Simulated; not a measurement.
# Sm2Co2As2H2, r2SCAN +U: a self-consistent calculation at fixed positions

Program: an electronic-structure code (development build), plane waves with its own PAW datasets. The cell is a known structure type with other elements put in, at an estimated volume. It was generated, and needn't be a real material.

## Input

Lengths are in Å, energies in eV and positions fractional. Keys for the starting density, mixing and convergence are left out.

```yaml
crystal:
  lattice:
    - [3.933493, 0.0, 0.0]
    - [0.0, 3.933493, 0.0]
    - [0.0, 0.0, 8.200268]
  symmetry: { detect: false, time_reversal: true }
  atoms:
    - { symbol: Sm, position: [0.25, 0.25, 0.13964] }
    - { symbol: Sm, position: [0.75, 0.75, 0.86036] }
    - { symbol: Co, position: [0.75, 0.25, 0.5] }
    - { symbol: Co, position: [0.25, 0.75, 0.5] }
    - { symbol: As, position: [0.25, 0.25, 0.65602] }
    - { symbol: As, position: [0.75, 0.75, 0.34398] }
    - { symbol: H, position: [0.75, 0.25, 0.0] }
    - { symbol: H, position: [0.25, 0.75, 0.0] }
kpoints:
  mp_grid: { grid: [5, 5, 3], shift: [0.5, 0.5, 0.0] }
magnetization:
  spin_polarized: false
scf:
  occupations: { method: cold, width: 0.048 }
hamiltonian:
  pseudopotentials: { kind: paw }
  xc: r2scan
  hubbard:
    projectors: all-electron-ortho-atomic
    sites: [{ species: As, l: p, u_eff: 5.76 }]
basis:
  ecutwfc: 500
```

## Result

- Free energy: -36528.2404 eV per cell, -4566.0300 eV per atom (its zero depends on the PAW datasets)
- Energy extrapolated to zero smearing: -36528.2448 eV per cell
- Valence electrons: 98
- k-points at the start of the run: 38
- Spin: not polarised

Electrons near each atom are the smooth valence density's integral over a sphere (radii in Å: Sm 1.40, Co 1.39, As 1.40, H 0.66). The spheres may overlap, only waves up to 11 Å⁻¹ are summed, and the values aren't ionic charges.

| Atom | Electrons |
|---|---|
| Sm 1 | 13.67 |
| Sm 2 | 13.67 |
| Co 3 | 16.87 |
| Co 4 | 16.87 |
| As 5 | 14.48 |
| As 6 | 14.48 |
| H 7 | 0.72 |
| H 8 | 0.72 |

Eigenvalues of the Hubbard occupation matrices (for one spin):

- As 5 4p: 0.67 0.67 0.67
- As 6 4p: 0.67 0.67 0.67

Long-wave Fourier components of the smooth valence density, as its integral over the cell times exp(-iG·r), in electrons:

| h k l | d, Å | Re | Im |
|---|---|---|---|
| 0 0 1 | 8.200 | -27.9 | 0.00 |
| 0 0 2 | 4.100 | 17.2 | 0.00 |
| 0 1 1 | 3.547 | 3.21 | 0.00 |
| 0 1 -1 | 3.547 | -3.21 | 0.00 |
| 1 0 1 | 3.547 | 3.21 | 0.00 |
| 1 0 -1 | 3.547 | -3.21 | 0.00 |
| 0 1 2 | 2.838 | -34.1 | 0.00 |
| 0 1 -2 | 2.838 | 34.1 | 0.00 |
| 1 0 2 | 2.838 | -34.1 | 0.00 |
| 1 0 -2 | 2.838 | 34.1 | 0.00 |
| 1 1 0 | 2.781 | -9.60 | 0.00 |
| 1 -1 0 | 2.781 | 9.60 | 0.00 |
| 0 0 3 | 2.733 | -17.7 | 0.00 |
| 1 1 1 | 2.634 | -21.5 | 0.00 |

This state isn't known to be the ground state.
